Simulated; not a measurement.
# Ta2H, r2SCAN: a self-consistent calculation at fixed positions

Program: an electronic-structure code (development build), plane waves with its own PAW datasets. The cell is a known structure type with other elements put in, then strained and with its atoms displaced. It was generated, and needn't be a real material.

## Input

Lengths are in Å, energies in eV and positions fractional. Keys for the starting density, mixing and convergence are left out.

```yaml
crystal:
  lattice:
    - [2.499663, 1.698351, 0.016372]
    - [2.446725, -1.619651, 0.038096]
    - [0.419871, 0.03969, -4.483857]
  atoms:
    - { symbol: Ta, position: [0.941624, 0.058353, 0.972948] }
    - { symbol: Ta, position: [0.506051, 0.530385, 0.483198] }
    - { symbol: H, position: [0.786201, 0.763107, 0.788513] }
kpoints:
  mp_grid: { grid: [6, 7, 4], shift: [0.0, 0.5, 0.5] }
magnetization:
  spin_polarized: false
scf:
  occupations: { method: fermi_dirac }
  lower_state_search: "off"
hamiltonian:
  pseudopotentials: { kind: paw }
  xc: r2scan
basis:
  ecutwfc: 500
```

## Result

- Free energy: -19903.2005 eV per cell, -6634.4002 eV per atom (its zero depends on the PAW datasets)
- Energy extrapolated to zero smearing: -19903.1710 eV per cell
- Valence electrons: 27
- k-points at the start of the run: 84
- Spin: not polarised

Electrons near each atom are the smooth valence density's integral over a sphere (radii in Å: Ta 1.40, H 0.66). The spheres may overlap, only waves up to 11 Å⁻¹ are summed, and the values aren't ionic charges.

| Atom | Electrons |
|---|---|
| Ta 1 | 11.74 |
| Ta 2 | 11.39 |
| H 3 | 0.94 |

Long-wave Fourier components of the smooth valence density, as its integral over the cell times exp(-iG·r), in electrons:

| h k l | d, Å | Re | Im |
|---|---|---|---|
| 0 0 1 | 4.488 | 0.15 | 1.37 |
| 1 0 0 | 2.791 | -0.21 | 3.03 |
| 0 1 0 | 2.713 | -0.17 | -0.39 |
| 1 1 0 | 2.464 | 9.40 | -0.93 |
| 1 0 1 | 2.435 | 8.62 | 3.13 |
| 0 1 1 | 2.357 | 8.66 | -1.09 |
| 1 0 -1 | 2.310 | 9.44 | 0.26 |
| 0 1 -1 | 2.288 | 8.55 | -3.50 |
| 0 0 2 | 2.244 | 7.67 | 2.57 |
| 1 1 1 | 2.239 | -0.36 | 0.88 |
| 1 1 -1 | 2.089 | 0.21 | 1.05 |
| 1 0 2 | 1.801 | -0.89 | 0.99 |
| 0 1 2 | 1.758 | -0.26 | -0.44 |
| 1 1 2 | 1.731 | 4.95 | 0.39 |

This state isn't known to be the ground state.
